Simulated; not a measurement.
# SnCd3Mn, r2SCAN: a self-consistent calculation at fixed positions

Program: an electronic-structure code (development build), plane waves with its own PAW datasets. The cell is a known structure type with other elements put in, at an estimated volume. It was generated, and needn't be a real material.

## Input

Lengths are in Å, energies in eV and positions fractional. Keys for the starting density, mixing and convergence are left out.

```yaml
crystal:
  lattice:
    - [5.45595899, 0.0, 0.0]
    - [0.0, 5.45595899, 0.0]
    - [0.0, 0.0, 5.45595899]
  atoms:
    - { symbol: Sn, position: [0.5, 0.5, 0.5] }
    - { symbol: Cd, position: [0.0, 0.5, 0.5] }
    - { symbol: Cd, position: [0.5, 0.0, 0.5] }
    - { symbol: Cd, position: [0.5, 0.5, 0.0] }
    - { symbol: Mn, position: [0.0, 0.0, 0.0] }
kpoints:
  mp_grid: { grid: [4, 4, 4], shift: [0.5, 0.5, 0.5] }
magnetization:
  spin_polarized: false
scf:
  occupations: { method: fermi_dirac }
  lower_state_search: "off"
hamiltonian:
  pseudopotentials: { kind: paw }
  xc: r2scan
basis:
  ecutwfc: 500
```

## Result

- Free energy: -34738.2195 eV per cell, -6947.6439 eV per atom (its zero depends on the PAW datasets)
- Energy extrapolated to zero smearing: -34737.9400 eV per cell
- Valence electrons: 89
- k-points at the start of the run: 4
- Spin: not polarised

Electrons near each atom are the smooth valence density's integral over a sphere (radii in Å: Sn 1.40, Cd 1.40, Mn 1.40). The spheres may overlap, only waves up to 11 Å⁻¹ are summed, and the values aren't ionic charges.

| Atom | Electrons |
|---|---|
| Sn 1 | 12.47 |
| Cd 2 | 18.65 |
| Cd 3 | 18.65 |
| Cd 4 | 18.65 |
| Mn 5 | 13.71 |

Long-wave Fourier components of the smooth valence density, as its integral over the cell times exp(-iG·r), in electrons:

| h k l | d, Å | Re | Im |
|---|---|---|---|
| 0 0 1 | 5.456 | -15.8 | 0.00 |
| 0 1 0 | 5.456 | -15.8 | 0.00 |
| 1 0 0 | 5.456 | -15.8 | 0.00 |
| 0 1 1 | 3.858 | 6.14 | 0.00 |
| 0 1 -1 | 3.858 | 6.14 | 0.00 |
| 1 0 1 | 3.858 | 6.14 | 0.00 |
| 1 0 -1 | 3.858 | 6.14 | 0.00 |
| 1 1 0 | 3.858 | 6.14 | 0.00 |
| 1 -1 0 | 3.858 | 6.14 | 0.00 |
| 1 1 1 | 3.150 | 43.7 | 0.00 |
| 1 1 -1 | 3.150 | 43.7 | 0.00 |
| 1 -1 1 | 3.150 | 43.7 | 0.00 |
| 1 -1 -1 | 3.150 | 43.7 | 0.00 |
| 0 0 2 | 2.728 | 54.9 | 0.00 |

This state isn't known to be the ground state.
